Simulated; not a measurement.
# Ga2Sn4Tl2, r2SCAN: a self-consistent calculation at fixed positions

Program: an electronic-structure code (development build), plane waves with its own PAW datasets. The cell is a known structure type with other elements put in, then strained and with its atoms displaced. It was generated, and needn't be a real material.

## Input

Lengths are in Å, energies in eV and positions fractional. Keys for the starting density, mixing and convergence are left out.

```yaml
crystal:
  lattice:
    - [0.033391, 0.079135, 6.415185]
    - [3.832074, -4.07831, 3.179509]
    - [3.973278, 4.252905, -3.138511]
  atoms:
    - { symbol: Ga, position: [0.752632, 0.492484, 0.503677] }
    - { symbol: Ga, position: [0.238318, 0.493901, 0.482835] }
    - { symbol: Sn, position: [0.682187, 0.493306, 0.854771] }
    - { symbol: Sn, position: [0.14514, 0.202821, 0.474153] }
    - { symbol: Sn, position: [0.357413, 0.515923, 0.208599] }
    - { symbol: Sn, position: [0.86457, 0.814107, 0.507992] }
    - { symbol: Tl, position: [0.224806, 0.997034, 0.006707] }
    - { symbol: Tl, position: [0.768259, 0.010333, 0.010635] }
kpoints:
  mp_grid: { grid: [4, 3, 3], shift: [0.0, 0.0, 0.5] }
magnetization:
  spin_polarized: false
scf:
  occupations: { method: fermi_dirac, width: 0.0329 }
  lower_state_search: "off"
hamiltonian:
  pseudopotentials: { kind: paw }
  xc: r2scan
basis:
  ecutwfc: 500
```

## Result

- Free energy: -54646.2012 eV per cell, -6830.7752 eV per atom (its zero depends on the PAW datasets)
- Energy extrapolated to zero smearing: -54646.1940 eV per cell
- Valence electrons: 108
- k-points at the start of the run: 19
- Spin: not polarised

Electrons near each atom are the smooth valence density's integral over a sphere (radii in Å: Ga 1.40, Sn 1.40, Tl 1.40). The spheres may overlap, only waves up to 11 Å⁻¹ are summed, and the values aren't ionic charges.

| Atom | Electrons |
|---|---|
| Ga 1 | 12.61 |
| Ga 2 | 12.81 |
| Sn 3 | 12.19 |
| Sn 4 | 12.51 |
| Sn 5 | 12.41 |
| Sn 6 | 12.36 |
| Tl 7 | 11.29 |
| Tl 8 | 11.27 |

Long-wave Fourier components of the smooth valence density, as its integral over the cell times exp(-iG·r), in electrons:

| h k l | d, Å | Re | Im |
|---|---|---|---|
| 0 0 1 | 5.843 | -14.9 | -5.54 |
| 0 1 0 | 5.598 | -17.1 | -1.22 |
| 1 0 0 | 5.157 | 6.43 | 1.09 |
| 1 1 -1 | 5.041 | 5.49 | -2.16 |
| 1 1 0 | 4.978 | 4.21 | -1.10 |
| 1 0 -1 | 4.931 | 2.51 | 2.09 |
| 0 1 -1 | 4.201 | 24.2 | -0.64 |
| 0 1 1 | 3.900 | 21.9 | 2.10 |
| 1 0 1 | 3.285 | -28.9 | 5.02 |
| 1 1 -2 | 3.212 | -24.2 | -1.67 |
| 2 1 -1 | 3.207 | 0.96 | -6.38 |
| 1 -1 0 | 3.184 | 24.4 | -0.25 |
| 1 1 1 | 3.163 | 27.5 | -5.92 |
| 1 2 -1 | 3.141 | 26.3 | -2.93 |

This state isn't known to be the ground state.
